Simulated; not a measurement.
# Rb3GaF6, PBE: a self-consistent calculation at fixed positions

Program: an electronic-structure code (development build), plane waves with its own PAW datasets. The cell is a known structure type with other elements put in, then strained and with its atoms displaced. It was generated, and needn't be a real material.

## Input

Lengths are in Å, energies in eV and positions fractional. Keys for the starting density, mixing and convergence are left out.

```yaml
crystal:
  lattice:
    - [-0.006873, 4.548065, 4.60272]
    - [4.650458, -0.089863, 4.68571]
    - [4.564792, 4.545388, -0.004197]
  atoms:
    - { symbol: Rb, position: [0.744454, 0.75288, 0.756926] }
    - { symbol: Rb, position: [0.259208, 0.24485, 0.254787] }
    - { symbol: Rb, position: [0.008388, 0.99075, 0.996407] }
    - { symbol: Ga, position: [0.506042, 0.488918, 0.503017] }
    - { symbol: F, position: [0.296877, 0.699141, 0.701677] }
    - { symbol: F, position: [0.691493, 0.302152, 0.700097] }
    - { symbol: F, position: [0.690688, 0.291149, 0.304853] }
    - { symbol: F, position: [0.288547, 0.6988, 0.297406] }
    - { symbol: F, position: [0.695352, 0.708632, 0.30276] }
    - { symbol: F, position: [0.29364, 0.300212, 0.698943] }
kpoints:
  mp_grid: { grid: [4, 4, 4], shift: [0.0, 0.0, 0.0] }
magnetization:
  spin_polarized: false
scf:
  occupations: { method: fermi_dirac }
  lower_state_search: "off"
hamiltonian:
  pseudopotentials: { kind: paw }
  xc: pbe
basis:
  ecutwfc: 420
```

## Result

- Free energy: -18445.8203 eV per cell, -1844.5820 eV per atom (its zero depends on the PAW datasets)
- Energy extrapolated to zero smearing: -18445.8203 eV per cell
- Valence electrons: 82
- k-points at the start of the run: 36
- Spin: not polarised

Electrons near each atom are the smooth valence density's integral over a sphere (radii in Å: Rb 1.40, Ga 1.40, F 0.96). The spheres may overlap, only waves up to 11 Å⁻¹ are summed, and the values aren't ionic charges.

| Atom | Electrons |
|---|---|
| Rb 1 | 7.42 |
| Rb 2 | 7.43 |
| Rb 3 | 7.47 |
| Ga 4 | 13.82 |
| F 5 | 6.73 |
| F 6 | 6.78 |
| F 7 | 6.74 |
| F 8 | 6.71 |
| F 9 | 6.72 |
| F 10 | 6.73 |

Long-wave Fourier components of the smooth valence density, as its integral over the cell times exp(-iG·r), in electrons:

| h k l | d, Å | Re | Im |
|---|---|---|---|
| 0 1 0 | 5.430 | -15.8 | -0.32 |
| 1 0 0 | 5.302 | -17.3 | -0.54 |
| 0 0 1 | 5.297 | -16.7 | 0.42 |
| 1 1 1 | 5.290 | -15.0 | -0.41 |
| 1 1 0 | 4.645 | 19.6 | 2.03 |
| 0 1 1 | 4.610 | 19.7 | 0.92 |
| 1 0 1 | 4.590 | 19.8 | -0.31 |
| 1 2 1 | 3.300 | 15.2 | 1.08 |
| 0 1 -1 | 3.296 | 16.0 | 2.31 |
| 1 -1 0 | 3.286 | 15.9 | -1.65 |
| 1 0 -1 | 3.245 | 16.1 | -0.57 |
| 2 1 1 | 3.235 | 15.3 | -1.40 |
| 1 1 2 | 3.221 | 15.3 | -1.57 |
| 1 2 0 | 2.829 | -2.67 | -1.28 |

This state isn't known to be the ground state.
